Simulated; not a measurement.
# Eu2Au2Sn8, r2SCAN: a self-consistent calculation at fixed positions

Program: an electronic-structure code (development build), plane waves with its own PAW datasets. The cell is a known structure type with other elements put in, at an estimated volume. It was generated, and needn't be a real material.

## Input

Lengths are in Å, energies in eV and positions fractional. Keys for the starting density, mixing and convergence are left out.

```yaml
crystal:
  lattice:
    - [4.56312, 0.0, 0.0]
    - [2.28156, -8.439692, 0.0]
    - [0.0, 0.0, -7.472702]
  atoms:
    - { symbol: Eu, position: [0.37429, 0.25142, 0.75] }
    - { symbol: Eu, position: [0.62571, 0.74858, 0.25] }
    - { symbol: Au, position: [0.72518, 0.54964, 0.75] }
    - { symbol: Au, position: [0.27482, 0.45036, 0.25] }
    - { symbol: Sn, position: [0.17947, 0.64106, 0.95079] }
    - { symbol: Sn, position: [0.82053, 0.35894, 0.45079] }
    - { symbol: Sn, position: [0.82053, 0.35894, 0.04921] }
    - { symbol: Sn, position: [0.17947, 0.64106, 0.54921] }
    - { symbol: Sn, position: [0.5635, 0.873, 0.75] }
    - { symbol: Sn, position: [0.4365, 0.127, 0.25] }
    - { symbol: Sn, position: [0.0, 0.0, 0.0] }
    - { symbol: Sn, position: [0.0, 0.0, 0.5] }
kpoints:
  mp_grid: { grid: [4, 2, 3], shift: [0.5, 0.5, 0.0] }
magnetization:
  spin_polarized: false
scf:
  occupations: { method: fermi_dirac }
  lower_state_search: standard
hamiltonian:
  pseudopotentials: { kind: paw }
  xc: r2scan
basis:
  ecutwfc: 500
```

## Result

- Free energy: -92183.9508 eV per cell, -7681.9959 eV per atom (its zero depends on the PAW datasets)
- Energy extrapolated to zero smearing: -92183.7442 eV per cell
- Valence electrons: 184
- k-points at the start of the run: 8
- Spin: not polarised

Electrons near each atom are the smooth valence density's integral over a sphere (radii in Å: Eu 1.40, Au 1.40, Sn 1.40). The spheres may overlap, only waves up to 11 Å⁻¹ are summed, and the values aren't ionic charges.

| Atom | Electrons |
|---|---|
| Eu 1 | 14.75 |
| Eu 2 | 14.75 |
| Au 3 | 18.07 |
| Au 4 | 18.07 |
| Sn 5 | 12.34 |
| Sn 6 | 12.34 |
| Sn 7 | 12.34 |
| Sn 8 | 12.34 |
| Sn 9 | 12.29 |
| Sn 10 | 12.29 |
| Sn 11 | 12.25 |
| Sn 12 | 12.25 |

Long-wave Fourier components of the smooth valence density, as its integral over the cell times exp(-iG·r), in electrons:

| h k l | d, Å | Re | Im |
|---|---|---|---|
| 0 1 0 | 8.440 | -22.9 | 0.00 |
| 0 1 1 | 5.595 | -9.90 | 0.00 |
| 0 1 -1 | 5.595 | 9.90 | 0.00 |
| 1 0 0 | 4.405 | -2.47 | 0.00 |
| 1 1 0 | 4.405 | -2.47 | 0.00 |
| 0 2 0 | 4.220 | 11.4 | 0.00 |
| 1 0 1 | 3.795 | -8.09 | 0.00 |
| 1 0 -1 | 3.795 | 8.09 | 0.00 |
| 1 1 1 | 3.795 | 8.11 | 0.00 |
| 1 1 -1 | 3.795 | -8.11 | 0.00 |
| 0 0 2 | 3.736 | -19.0 | 0.00 |
| 0 2 1 | 3.675 | 7.79 | 0.00 |
| 0 2 -1 | 3.675 | -7.79 | 0.00 |
| 1 2 0 | 3.544 | 3.40 | 0.00 |

This state isn't known to be the ground state.
